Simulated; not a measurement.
# C2Cs2Zr, r2SCAN +U: a self-consistent calculation at fixed positions

Program: an electronic-structure code (development build), plane waves with its own PAW datasets. The cell is a crystal's, with a point defect. It was generated, and needn't be a real material.

## Input

Lengths are in Å, energies in eV and positions fractional. Keys for the starting density, mixing and convergence are left out.

```yaml
crystal:
  lattice:
    - [5.646754, -0.199393, -0.122261]
    - [-2.996056, 5.054834, 0.045698]
    - [-0.113559, -0.016552, 5.085638]
  atoms:
    - { symbol: C, position: [0.003444, 0.999848, 0.387682] }
    - { symbol: C, position: [0.000714, 0.994472, 0.617945] }
    - { symbol: Cs, position: [0.338619, 0.670445, 0.26944] }
    - { symbol: Cs, position: [0.665309, 0.326397, 0.720031] }
    - { symbol: Zr, position: [0.004355, 0.008682, 0.003878] }
kpoints:
  mp_grid: { grid: [4, 4, 4], shift: [0.5, 0.0, 0.5] }
magnetization:
  spin_polarized: false
scf:
  occupations: { method: fermi_dirac }
  lower_state_search: "off"
hamiltonian:
  pseudopotentials: { kind: paw }
  xc: r2scan
  hubbard:
    projectors: all-electron-ortho-atomic
    sites: [{ species: C, l: p, u_eff: 7.95 }]
basis:
  ecutwfc: 500
```

## Result

- Free energy: -16052.9041 eV per cell, -3210.5808 eV per atom (its zero depends on the PAW datasets)
- Energy extrapolated to zero smearing: -16052.8440 eV per cell
- Valence electrons: 38
- k-points at the start of the run: 32
- Spin: not polarised

Electrons near each atom are the smooth valence density's integral over a sphere (radii in Å: C 1.06, Cs 1.40, Zr 1.40). The spheres may overlap, only waves up to 11 Å⁻¹ are summed, and the values aren't ionic charges.

| Atom | Electrons |
|---|---|
| C 1 | 4.69 |
| C 2 | 4.68 |
| Cs 3 | 6.72 |
| Cs 4 | 6.71 |
| Zr 5 | 10.55 |

Eigenvalues of the Hubbard occupation matrices (for one spin):

- C 1 2p: 0.50 0.51 0.68
- C 2 2p: 0.50 0.50 0.68

Long-wave Fourier components of the smooth valence density, as its integral over the cell times exp(-iG·r), in electrons:

| h k l | d, Å | Re | Im |
|---|---|---|---|
| 0 0 1 | 5.082 | 2.07 | -0.19 |
| 1 -1 0 | 5.049 | 10.0 | 0.15 |
| 0 1 0 | 4.946 | 10.4 | -0.42 |
| 1 0 0 | 4.753 | 9.79 | -0.25 |
| 1 -1 -1 | 3.647 | -3.49 | 0.76 |
| 0 1 -1 | 3.560 | -3.48 | -0.19 |
| 1 0 -1 | 3.546 | 10.1 | -0.37 |
| 0 1 1 | 3.529 | 10.1 | -0.23 |
| 1 -1 1 | 3.520 | 10.1 | 0.30 |
| 1 0 1 | 3.401 | -3.03 | -0.34 |
| 1 -2 0 | 2.937 | 16.2 | 0.05 |
| 2 -1 0 | 2.816 | 15.3 | -0.38 |
| 1 1 0 | 2.762 | 14.8 | -0.43 |
| 1 -2 -1 | 2.560 | 1.01 | 0.66 |

This state isn't known to be the ground state.
